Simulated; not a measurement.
# Cl8Li6Co, a composed functional: a self-consistent calculation at fixed positions

Program: an electronic-structure code (development build), plane waves with its own PAW datasets. The cell matches entry 1530129 of the Crystallography Open Database, at 1.042 times its volume per atom.

## Input

Lengths are in Å, energies in eV and positions fractional. Keys for the starting density, mixing and convergence are left out.

```yaml
crystal:
  lattice:
    - [0.0, 5.199696, 5.199696]
    - [5.199696, 0.0, 5.199696]
    - [5.199696, 5.199696, 0.0]
  atoms:
    - { symbol: Cl, position: [0.757, 0.243, 0.243] }
    - { symbol: Cl, position: [0.243, 0.757, 0.243] }
    - { symbol: Cl, position: [0.243, 0.757, 0.757] }
    - { symbol: Cl, position: [0.757, 0.243, 0.757] }
    - { symbol: Cl, position: [0.243, 0.243, 0.757] }
    - { symbol: Cl, position: [0.757, 0.757, 0.243] }
    - { symbol: Cl, position: [0.25, 0.25, 0.25] }
    - { symbol: Cl, position: [0.75, 0.75, 0.75] }
    - { symbol: Li, position: [0.5, 0.0, 0.0] }
    - { symbol: Li, position: [0.5, 0.0, 0.5] }
    - { symbol: Li, position: [0.0, 0.5, 0.5] }
    - { symbol: Li, position: [0.0, 0.5, 0.0] }
    - { symbol: Li, position: [0.5, 0.5, 0.0] }
    - { symbol: Li, position: [0.0, 0.0, 0.5] }
    - { symbol: Co, position: [0.0, 0.0, 0.0] }
kpoints:
  mp_grid: { grid: [3, 3, 3], shift: [0.0, 0.0, 0.0] }
magnetization:
  spin_polarized: false
scf:
  occupations: { method: cold, width: 0.1228 }
  lower_state_search: "off"
hamiltonian:
  pseudopotentials: { kind: paw }
  xc: { exchange: { slater: 0.42, rpw86: 0.58 }, correlation: pbe }
basis:
  ecutwfc: 420
```

## Result

- Free energy: -14871.4712 eV per cell, -991.4314 eV per atom (its zero depends on the PAW datasets)
- Energy extrapolated to zero smearing: -14871.4610 eV per cell
- Valence electrons: 91
- k-points at the start of the run: 4
- Spin: not polarised

Electrons near each atom are the smooth valence density's integral over a sphere (radii in Å: Cl 1.28, Li 1.40, Co 1.39). The spheres may overlap, only waves up to 11 Å⁻¹ are summed, and the values aren't ionic charges.

| Atom | Electrons |
|---|---|
| Cl 1 | 6.18 |
| Cl 2 | 6.18 |
| Cl 3 | 6.18 |
| Cl 4 | 6.18 |
| Cl 5 | 6.18 |
| Cl 6 | 6.18 |
| Cl 7 | 6.22 |
| Cl 8 | 6.22 |
| Li 9 | 2.58 |
| Li 10 | 2.58 |
| Li 11 | 2.58 |
| Li 12 | 2.58 |
| Li 13 | 2.58 |
| Li 14 | 2.58 |
| Co 15 | 16.11 |

Long-wave Fourier components of the smooth valence density, as its integral over the cell times exp(-iG·r), in electrons:

| h k l | d, Å | Re | Im |
|---|---|---|---|
| 0 1 0 | 6.004 | 17.0 | 0.00 |
| 1 0 0 | 6.004 | 17.0 | 0.00 |
| 1 1 1 | 6.004 | 17.0 | 0.00 |
| 0 0 1 | 6.004 | 17.0 | 0.00 |
| 0 1 1 | 5.200 | 10.4 | 0.00 |
| 1 0 1 | 5.200 | 10.4 | 0.00 |
| 1 1 0 | 5.200 | 10.4 | 0.00 |
| 1 -1 0 | 3.677 | 9.76 | 0.00 |
| 1 2 1 | 3.677 | 9.76 | 0.00 |
| 2 1 1 | 3.677 | 9.76 | 0.00 |
| 0 1 -1 | 3.677 | 9.76 | 0.00 |
| 1 0 -1 | 3.677 | 9.76 | 0.00 |
| 1 1 2 | 3.677 | 9.76 | 0.00 |
| 0 1 2 | 3.135 | 12.4 | 0.00 |

This state isn't known to be the ground state.
